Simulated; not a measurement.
# Cl6Ru2Co, r2SCAN: a self-consistent calculation at fixed positions

Program: an electronic-structure code (development build), plane waves with its own PAW datasets. The cell is a crystal's, with a point defect. It was generated, and needn't be a real material.

## Input

Lengths are in Å, energies in eV and positions fractional. Keys for the starting density, mixing and convergence are left out.

```yaml
crystal:
  lattice:
    - [6.329877, -0.00306, -0.001391]
    - [-3.167589, 5.486411, -0.003777]
    - [-0.001284, -0.004766, 5.834841]
  atoms:
    - { symbol: Cl, position: [0.322689, 0.016353, 0.260392] }
    - { symbol: Cl, position: [0.329096, 0.289234, 0.730176] }
    - { symbol: Cl, position: [0.99502, 0.360475, 0.239938] }
    - { symbol: Cl, position: [0.622236, 0.966906, 0.741362] }
    - { symbol: Cl, position: [0.648137, 0.702509, 0.225358] }
    - { symbol: Cl, position: [0.030828, 0.692455, 0.765541] }
    - { symbol: Ru, position: [0.024343, 0.015021, 0.995665] }
    - { symbol: Ru, position: [0.994418, 0.00535, 0.510271] }
    - { symbol: Co, position: [0.767587, 0.321968, 0.577337] }
kpoints:
  mp_grid: { grid: [4, 4, 3], shift: [0.0, 0.5, 0.5] }
magnetization:
  spin_polarized: false
scf:
  occupations: { method: fermi_dirac, width: 0.0652 }
  lower_state_search: "off"
hamiltonian:
  pseudopotentials: { kind: paw }
  xc: r2scan
basis:
  ecutwfc: 500
```

## Result

- Free energy: -23416.0307 eV per cell, -2601.7812 eV per atom (its zero depends on the PAW datasets)
- Energy extrapolated to zero smearing: -23415.9421 eV per cell
- Valence electrons: 91
- k-points at the start of the run: 24
- Spin: not polarised

Electrons near each atom are the smooth valence density's integral over a sphere (radii in Å: Cl 1.28, Ru 1.40, Co 1.39). The spheres may overlap, only waves up to 11 Å⁻¹ are summed, and the values aren't ionic charges.

| Atom | Electrons |
|---|---|
| Cl 1 | 6.18 |
| Cl 2 | 6.25 |
| Cl 3 | 6.17 |
| Cl 4 | 6.22 |
| Cl 5 | 6.15 |
| Cl 6 | 6.23 |
| Ru 7 | 14.81 |
| Ru 8 | 14.79 |
| Co 9 | 16.28 |

Long-wave Fourier components of the smooth valence density, as its integral over the cell times exp(-iG·r), in electrons:

| h k l | d, Å | Re | Im |
|---|---|---|---|
| 0 0 1 | 5.835 | -13.1 | 8.32 |
| 1 -1 0 | 5.485 | 11.4 | -5.59 |
| 0 1 0 | 5.485 | 22.6 | -13.9 |
| 1 0 0 | 5.480 | 26.9 | 11.1 |
| 0 1 -1 | 4.000 | -1.17 | 12.1 |
| 1 -1 1 | 3.997 | 15.7 | -2.47 |
| 1 0 -1 | 3.997 | 4.49 | -14.4 |
| 1 -1 -1 | 3.995 | 7.63 | 8.21 |
| 0 1 1 | 3.993 | 9.96 | 11.6 |
| 1 0 1 | 3.992 | -5.67 | -12.3 |
| 1 -2 0 | 3.168 | 24.2 | -8.63 |
| 2 -1 0 | 3.165 | 8.82 | -15.3 |
| 1 1 0 | 3.165 | 17.7 | -10.3 |
| 0 0 2 | 2.917 | 5.90 | -12.6 |

This state isn't known to be the ground state.
